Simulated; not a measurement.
# Rh2Y2Zn2Te6, r2SCAN: a self-consistent calculation at fixed positions

Program: an electronic-structure code (development build), plane waves with its own PAW datasets. The cell is a known structure type with other elements put in, then strained and with its atoms displaced. It was generated, and needn't be a real material.

## Input

Lengths are in Å, energies in eV and positions fractional. Keys for the starting density, mixing and convergence are left out.

```yaml
crystal:
  lattice:
    - [4.129843, 0.00404, -0.001865]
    - [2.057226, -7.841872, -0.001352]
    - [0.004936, -0.000583, -10.90407]
  atoms:
    - { symbol: Rh, position: [0.730466, 0.520218, 0.7412] }
    - { symbol: Rh, position: [0.245576, 0.492653, 0.251055] }
    - { symbol: "Y", position: [0.981798, 0.002246, 0.992133] }
    - { symbol: "Y", position: [0.029461, 0.009481, 0.506271] }
    - { symbol: Zn, position: [0.481851, 0.086992, 0.744977] }
    - { symbol: Zn, position: [0.514242, 0.918482, 0.25273] }
    - { symbol: Te, position: [0.399891, 0.245271, 0.944754] }
    - { symbol: Te, position: [0.619359, 0.748866, 0.448726] }
    - { symbol: Te, position: [0.625607, 0.749349, 0.055127] }
    - { symbol: Te, position: [0.360633, 0.25673, 0.559545] }
    - { symbol: Te, position: [0.067871, 0.896515, 0.755002] }
    - { symbol: Te, position: [0.922022, 0.115059, 0.245518] }
kpoints:
  mp_grid: { grid: [5, 3, 2], shift: [0.5, 0.5, 0.0] }
magnetization:
  spin_polarized: false
scf:
  occupations: { method: fermi_dirac, width: 0.0583 }
  lower_state_search: "off"
hamiltonian:
  pseudopotentials: { kind: paw }
  xc: r2scan
basis:
  ecutwfc: 500
```

## Result

- Free energy: -69169.7834 eV per cell, -5764.1486 eV per atom (its zero depends on the PAW datasets)
- Energy extrapolated to zero smearing: -69169.6423 eV per cell
- Valence electrons: 176
- k-points at the start of the run: 16
- Spin: not polarised

Electrons near each atom are the smooth valence density's integral over a sphere (radii in Å: Rh 1.40, Y 1.40, Zn 1.40, Te 1.40). The spheres may overlap, only waves up to 11 Å⁻¹ are summed, and the values aren't ionic charges.

| Atom | Electrons |
|---|---|
| Rh 1 | 15.63 |
| Rh 2 | 15.61 |
| Y 3 | 9.07 |
| Y 4 | 8.98 |
| Zn 5 | 11.64 |
| Zn 6 | 11.49 |
| Te 7 | 14.29 |
| Te 8 | 14.22 |
| Te 9 | 14.23 |
| Te 10 | 14.29 |
| Te 11 | 14.40 |
| Te 12 | 14.31 |

Long-wave Fourier components of the smooth valence density, as its integral over the cell times exp(-iG·r), in electrons:

| h k l | d, Å | Re | Im |
|---|---|---|---|
| 0 0 1 | 10.904 | -0.62 | 1.62 |
| 0 1 0 | 7.844 | 29.3 | -0.57 |
| 0 1 1 | 6.368 | 11.9 | 1.46 |
| 0 1 -1 | 6.367 | -7.64 | -1.22 |
| 0 0 2 | 5.452 | -19.0 | -2.51 |
| 0 1 2 | 4.477 | 4.20 | 2.10 |
| 0 1 -2 | 4.477 | 6.69 | -1.69 |
| 1 0 0 | 3.996 | -19.4 | 0.24 |
| 1 1 0 | 3.992 | -14.1 | -0.79 |
| 0 2 0 | 3.922 | 6.66 | -3.68 |
| 1 0 1 | 3.753 | -2.87 | 2.04 |
| 1 0 -1 | 3.751 | 2.34 | 4.83 |
| 1 1 1 | 3.750 | 3.34 | 5.76 |
| 1 1 -1 | 3.748 | 1.14 | 3.28 |

This state isn't known to be the ground state.
